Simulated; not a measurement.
# N2Ti2I2H, LDA with spin-orbit coupling: a self-consistent calculation at fixed positions

Program: an electronic-structure code (development build), plane waves with its own PAW datasets. The cell is a crystal's, with a point defect. It was generated, and needn't be a real material. It carries a charge of +1 e.

## Input

Lengths are in Å, energies in eV and positions fractional. Keys for the starting density, mixing and convergence are left out.

```yaml
crystal:
  lattice:
    - [3.927231, 0.012785, 0.042729]
    - [0.011403, 3.418131, -0.062898]
    - [0.097092, -0.160243, 8.845554]
  atoms:
    - { symbol: "N", position: [0.008459, 0.992901, 0.96779] }
    - { symbol: "N", position: [0.491238, 0.498093, 0.03789] }
    - { symbol: Ti, position: [0.020468, 0.490589, 0.078209], spin: 1, spin_axis: [0.01097, -0.01811, 0.99978] }
    - { symbol: Ti, position: [0.526282, 0.998887, 0.914954], spin: 1, spin_axis: [0.01097, -0.01811, 0.99978] }
    - { symbol: I, position: [0.005935, 0.995465, 0.324116] }
    - { symbol: I, position: [0.49967, 0.489133, 0.702745] }
    - { symbol: H, position: [0.025128, 0.042953, 0.682425] }
kpoints:
  mp_grid: { grid: [5, 5, 2], shift: [0.5, 0.0, 0.0] }
magnetization:
  noncollinear: true
  spin_orbit: true
scf:
  occupations: { method: gaussian, width: 0.1479 }
hamiltonian:
  pseudopotentials: { kind: paw_fr }
  xc: lda
total_charge: 1
basis:
  ecutwfc: 420
```

## Result

- Free energy: -20395.8584 eV per cell, -2913.6941 eV per atom (its zero depends on the PAW datasets)
- Energy extrapolated to zero smearing: -20395.8488 eV per cell
- Valence electrons: 68
- k-points at the start of the run: 50
- Spin: spinor wavefunctions, with every site's spin moment under 0.01 μB

Electrons near each atom are the smooth valence density's integral over a sphere (radii in Å: N 1.02, Ti 1.40, I 1.40, H 0.66). The spheres may overlap, only waves up to 11 Å⁻¹ are summed, and the values aren't ionic charges.

| Atom | Electrons |
|---|---|
| N 1 | 4.96 |
| N 2 | 4.94 |
| Ti 3 | 11.72 |
| Ti 4 | 11.70 |
| I 5 | 14.96 |
| I 6 | 15.12 |
| H 7 | 0.40 |

Long-wave Fourier components of the smooth valence density, as the integral over the cell of the density times exp(-iG·r), in electrons:

| h k l | d, Å | Re | Im |
|---|---|---|---|
| 0 0 1 | 8.839 | 16.6 | 2.03 |
| 0 0 2 | 4.420 | -1.85 | 2.80 |
| 1 0 0 | 3.926 | 0.60 | -0.73 |
| 1 0 1 | 3.618 | -3.29 | -27.0 |
| 1 0 -1 | 3.559 | -0.34 | 26.8 |
| 0 1 0 | 3.416 | 0.69 | -0.90 |
| 0 1 -1 | 3.227 | -2.87 | 10.1 |
| 0 1 1 | 3.148 | -1.17 | -10.1 |
| 1 0 2 | 2.968 | 1.06 | 3.91 |
| 0 0 3 | 2.946 | 23.7 | -4.92 |
| 1 0 -2 | 2.904 | 4.20 | -3.77 |
| 0 1 -2 | 2.752 | 2.51 | -26.2 |
| 0 1 2 | 2.656 | 0.28 | 26.0 |
| 1 1 0 | 2.587 | 11.3 | 1.99 |

This state isn't known to be the ground state.
